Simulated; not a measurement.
# Cl12Hf2B2, r2SCAN: a self-consistent calculation at fixed positions

Program: an electronic-structure code (development build), plane waves with its own PAW datasets. The cell is a known structure type with other elements put in, then strained and with its atoms displaced. It was generated, and needn't be a real material.

## Input

Lengths are in Å, energies in eV and positions fractional. Keys for the starting density, mixing and convergence are left out.

```yaml
crystal:
  lattice:
    - [3.139839, 5.432335, -0.012929]
    - [-3.158504, 5.443111, -0.011355]
    - [-0.002955, -0.026323, 11.837596]
  atoms:
    - { symbol: Cl, position: [0.36709, 0.956508, 0.624247] }
    - { symbol: Cl, position: [0.678009, 0.360739, 0.641375] }
    - { symbol: Cl, position: [0.947657, 0.69704, 0.618978] }
    - { symbol: Cl, position: [0.700395, 0.986708, 0.874162] }
    - { symbol: Cl, position: [0.985233, 0.292793, 0.866706] }
    - { symbol: Cl, position: [0.369471, 0.675815, 0.876815] }
    - { symbol: Cl, position: [0.693583, 0.027466, 0.342928] }
    - { symbol: Cl, position: [0.330214, 0.66393, 0.360255] }
    - { symbol: Cl, position: [0.047177, 0.266698, 0.370941] }
    - { symbol: Cl, position: [0.300372, 0.018942, 0.149543] }
    - { symbol: Cl, position: [0.008902, 0.668291, 0.131769] }
    - { symbol: Cl, position: [0.656197, 0.320322, 0.1251] }
    - { symbol: Hf, position: [0.670564, 0.655129, 0.740475] }
    - { symbol: Hf, position: [0.320873, 0.318222, 0.242895] }
    - { symbol: B, position: [0.97529, 0.02173, 0.763072] }
    - { symbol: B, position: [0.027247, 0.998604, 0.231233] }
kpoints:
  mp_grid: { grid: [4, 4, 2], shift: [0.5, 0.5, 0.5] }
magnetization:
  spin_polarized: false
scf:
  occupations: { method: fermi_dirac, width: 0.0939 }
  lower_state_search: "off"
hamiltonian:
  pseudopotentials: { kind: paw }
  xc: r2scan
basis:
  ecutwfc: 500
```

## Result

- Free energy: -44798.1321 eV per cell, -2799.8833 eV per atom (its zero depends on the PAW datasets)
- Energy extrapolated to zero smearing: -44798.0107 eV per cell
- Valence electrons: 142
- k-points at the start of the run: 16
- Spin: not polarised

Electrons near each atom are the smooth valence density's integral over a sphere (radii in Å: Cl 1.28, Hf 1.40, B 1.15). The spheres may overlap, only waves up to 11 Å⁻¹ are summed, and the values aren't ionic charges.

| Atom | Electrons |
|---|---|
| Cl 1 | 6.25 |
| Cl 2 | 6.38 |
| Cl 3 | 6.24 |
| Cl 4 | 6.17 |
| Cl 5 | 6.22 |
| Cl 6 | 6.23 |
| Cl 7 | 6.23 |
| Cl 8 | 6.18 |
| Cl 9 | 6.22 |
| Cl 10 | 6.40 |
| Cl 11 | 6.21 |
| Cl 12 | 6.20 |
| Hf 13 | 24.17 |
| Hf 14 | 24.03 |
| B 15 | 2.02 |
| B 16 | 2.10 |

Long-wave Fourier components of the smooth valence density, as its integral over the cell times exp(-iG·r), in electrons:

| h k l | d, Å | Re | Im |
|---|---|---|---|
| 0 0 1 | 11.838 | 0.82 | -1.72 |
| 0 0 2 | 5.919 | -56.9 | -5.00 |
| 0 1 0 | 5.458 | -13.6 | -1.90 |
| 1 0 0 | 5.442 | -15.6 | 1.67 |
| 1 1 0 | 5.438 | -15.3 | -5.47 |
| 0 1 -1 | 4.960 | 40.6 | 1.50 |
| 0 1 1 | 4.953 | -39.7 | -8.20 |
| 1 0 -1 | 4.950 | 44.5 | 1.30 |
| 1 1 -1 | 4.950 | -37.3 | -0.26 |
| 1 0 1 | 4.940 | -43.8 | -3.44 |
| 1 1 1 | 4.933 | 42.0 | 6.77 |
| 0 1 -2 | 4.016 | 11.1 | -1.36 |
| 1 1 -2 | 4.013 | 18.3 | -3.14 |
| 1 0 -2 | 4.011 | 14.1 | -2.40 |

This state isn't known to be the ground state.
